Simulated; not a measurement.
# BiGa2NaF6, r2SCAN: a self-consistent calculation at fixed positions

Program: an electronic-structure code (development build), plane waves with its own PAW datasets. The cell is a known structure type with other elements put in, at an estimated volume. It was generated, and needn't be a real material.

## Input

Lengths are in Å, energies in eV and positions fractional. Keys for the starting density, mixing and convergence are left out.

```yaml
crystal:
  lattice:
    - [0.0, 4.125378, 4.125378]
    - [4.125378, 0.0, 4.125378]
    - [4.125378, 4.125378, 0.0]
  atoms:
    - { symbol: Bi, position: [0.0, 0.0, 0.0] }
    - { symbol: Ga, position: [0.25, 0.25, 0.25] }
    - { symbol: Ga, position: [0.75, 0.75, 0.75] }
    - { symbol: Na, position: [0.5, 0.5, 0.5] }
    - { symbol: F, position: [0.76, 0.24, 0.24] }
    - { symbol: F, position: [0.24, 0.76, 0.24] }
    - { symbol: F, position: [0.24, 0.76, 0.76] }
    - { symbol: F, position: [0.76, 0.24, 0.76] }
    - { symbol: F, position: [0.24, 0.24, 0.76] }
    - { symbol: F, position: [0.76, 0.76, 0.24] }
kpoints:
  mp_grid: { grid: [4, 4, 4], shift: [0.0, 0.0, 0.0] }
magnetization:
  spin_polarized: false
scf:
  occupations: { method: gaussian, width: 0.0395 }
  lower_state_search: "off"
hamiltonian:
  pseudopotentials: { kind: paw }
  xc: r2scan
basis:
  ecutwfc: 500
```

## Result

- Free energy: -26338.2848 eV per cell, -2633.8285 eV per atom (its zero depends on the PAW datasets)
- Energy extrapolated to zero smearing: -26338.2848 eV per cell
- Valence electrons: 92
- k-points at the start of the run: 8
- Spin: not polarised

Electrons near each atom are the smooth valence density's integral over a sphere (radii in Å: Bi 1.40, Ga 1.40, Na 1.40, F 0.96). The spheres may overlap, only waves up to 11 Å⁻¹ are summed, and the values aren't ionic charges.

| Atom | Electrons |
|---|---|
| Bi 1 | 13.74 |
| Ga 2 | 11.43 |
| Ga 3 | 11.43 |
| Na 4 | 8.79 |
| F 5 | 6.81 |
| F 6 | 6.81 |
| F 7 | 6.81 |
| F 8 | 6.81 |
| F 9 | 6.81 |
| F 10 | 6.81 |

Long-wave Fourier components of the smooth valence density, as its integral over the cell times exp(-iG·r), in electrons:

| h k l | d, Å | Re | Im |
|---|---|---|---|
| 0 0 1 | 4.764 | 5.73 | 0.00 |
| 0 1 0 | 4.764 | 5.73 | 0.00 |
| 1 0 0 | 4.764 | 5.73 | 0.00 |
| 1 1 1 | 4.764 | 5.73 | 0.00 |
| 0 1 1 | 4.125 | 9.59 | 0.00 |
| 1 0 1 | 4.125 | 9.59 | 0.00 |
| 1 1 0 | 4.125 | 9.59 | 0.00 |
| 0 1 -1 | 2.917 | 21.4 | 0.00 |
| 1 0 -1 | 2.917 | 21.4 | 0.00 |
| 1 1 2 | 2.917 | 21.4 | 0.00 |
| 1 2 1 | 2.917 | 21.4 | 0.00 |
| 1 -1 0 | 2.917 | 21.4 | 0.00 |
| 2 1 1 | 2.917 | 21.4 | 0.00 |
| 0 1 2 | 2.488 | -0.36 | 0.00 |

This state isn't known to be the ground state.
